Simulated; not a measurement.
# La4Ni4O12, PBE: a self-consistent calculation at fixed positions

Program: an electronic-structure code (development build), plane waves with its own PAW datasets. The cell matches entry 1000307 of the Crystallography Open Database, at 0.973 times its volume per atom.

## Input

Lengths are in Å, energies in eV and positions fractional. Keys for the starting density, mixing and convergence are left out.

```yaml
crystal:
  lattice:
    - [2.7016441, -1.5597951, 8.65358378]
    - [-2.7016441, 1.5597951, 4.32679189]
    - [2.7016441, 4.6793853, 0.0]
  atoms:
    - { symbol: La, position: [0.25, 0.25, 0.0] }
    - { symbol: La, position: [0.75, 0.25, 0.5] }
    - { symbol: La, position: [0.25, 0.75, 0.5] }
    - { symbol: La, position: [0.75, 0.75, 0.0] }
    - { symbol: Ni, position: [0.0, 0.0, 0.0], spin: 2.0 }
    - { symbol: Ni, position: [0.5, 0.0, 0.5], spin: -2.0 }
    - { symbol: Ni, position: [0.0, 0.5, 0.5], spin: 2.0 }
    - { symbol: Ni, position: [0.5, 0.5, 0.0], spin: -2.0 }
    - { symbol: O, position: [0.0234, 0.7032, 0.7734] }
    - { symbol: O, position: [0.5234, 0.7032, 0.2734] }
    - { symbol: O, position: [0.4766, 0.7968, 0.7734] }
    - { symbol: O, position: [0.9766, 0.7968, 0.2734] }
    - { symbol: O, position: [0.25, 0.25, 0.4532] }
    - { symbol: O, position: [0.75, 0.25, 0.9532] }
    - { symbol: O, position: [0.4766, 0.2968, 0.7266] }
    - { symbol: O, position: [0.9766, 0.2968, 0.2266] }
    - { symbol: O, position: [0.0234, 0.2032, 0.7266] }
    - { symbol: O, position: [0.5234, 0.2032, 0.2266] }
    - { symbol: O, position: [0.25, 0.75, 0.0468] }
    - { symbol: O, position: [0.75, 0.75, 0.5468] }
kpoints:
  mp_grid: { grid: [3, 4, 4], shift: [0.5, 0.5, 0.5] }
magnetization:
  spin_polarized: true
scf:
  occupations: { method: fermi_dirac }
hamiltonian:
  pseudopotentials: { kind: paw }
  xc: pbe
basis:
  ecutwfc: 420
```

## Result

- Free energy: -55181.5795 eV per cell, -2759.0790 eV per atom (its zero depends on the PAW datasets)
- Energy extrapolated to zero smearing: -55181.4654 eV per cell
- Valence electrons: 188
- k-points at the start of the run: 12
- Spin: collinear, with every site's spin moment under 0.01 μB

Electrons near each atom are the smooth valence density's integral over a sphere (radii in Å: La 1.40, Ni 1.38, O 0.95). The spheres may overlap, only waves up to 11 Å⁻¹ are summed, and the values aren't ionic charges.

| Atom | Electrons |
|---|---|
| La 1 | 8.25 |
| La 2 | 8.25 |
| La 3 | 8.25 |
| La 4 | 8.25 |
| Ni 5 | 18.77 |
| Ni 6 | 18.77 |
| Ni 7 | 18.77 |
| Ni 8 | 18.77 |
| O 9 | 5.70 |
| O 10 | 5.70 |
| O 11 | 5.70 |
| O 12 | 5.70 |
| O 13 | 5.70 |
| O 14 | 5.70 |
| O 15 | 5.70 |
| O 16 | 5.70 |
| O 17 | 5.70 |
| O 18 | 5.70 |
| O 19 | 5.70 |
| O 20 | 5.70 |

Long-wave Fourier components of the smooth valence density, as its integral over the cell times exp(-iG·r), in electrons:

| h k l | d, Å | Re | Im |
|---|---|---|---|
| 1 1 1 | 3.796 | 54.9 | 0.00 |
| 1 1 -1 | 3.796 | 54.9 | 0.00 |
| 2 0 0 | 3.796 | 54.9 | 0.00 |
| 0 0 2 | 2.702 | 46.2 | 0.00 |
| 1 -1 1 | 2.702 | 46.2 | 0.00 |
| 1 -1 -1 | 2.702 | 46.2 | 0.00 |
| 3 1 1 | 2.667 | 48.4 | 0.00 |
| 3 1 -1 | 2.667 | 48.4 | 0.00 |
| 2 2 0 | 2.667 | 48.4 | 0.00 |
| 2 1 2 | 2.292 | -16.3 | 0.00 |
| 2 1 -2 | 2.292 | 16.3 | 0.00 |
| 1 2 1 | 2.292 | 16.3 | 0.00 |
| 1 2 -1 | 2.292 | -16.3 | 0.00 |
| 3 0 1 | 2.292 | 16.3 | 0.00 |

This state isn't known to be the ground state.
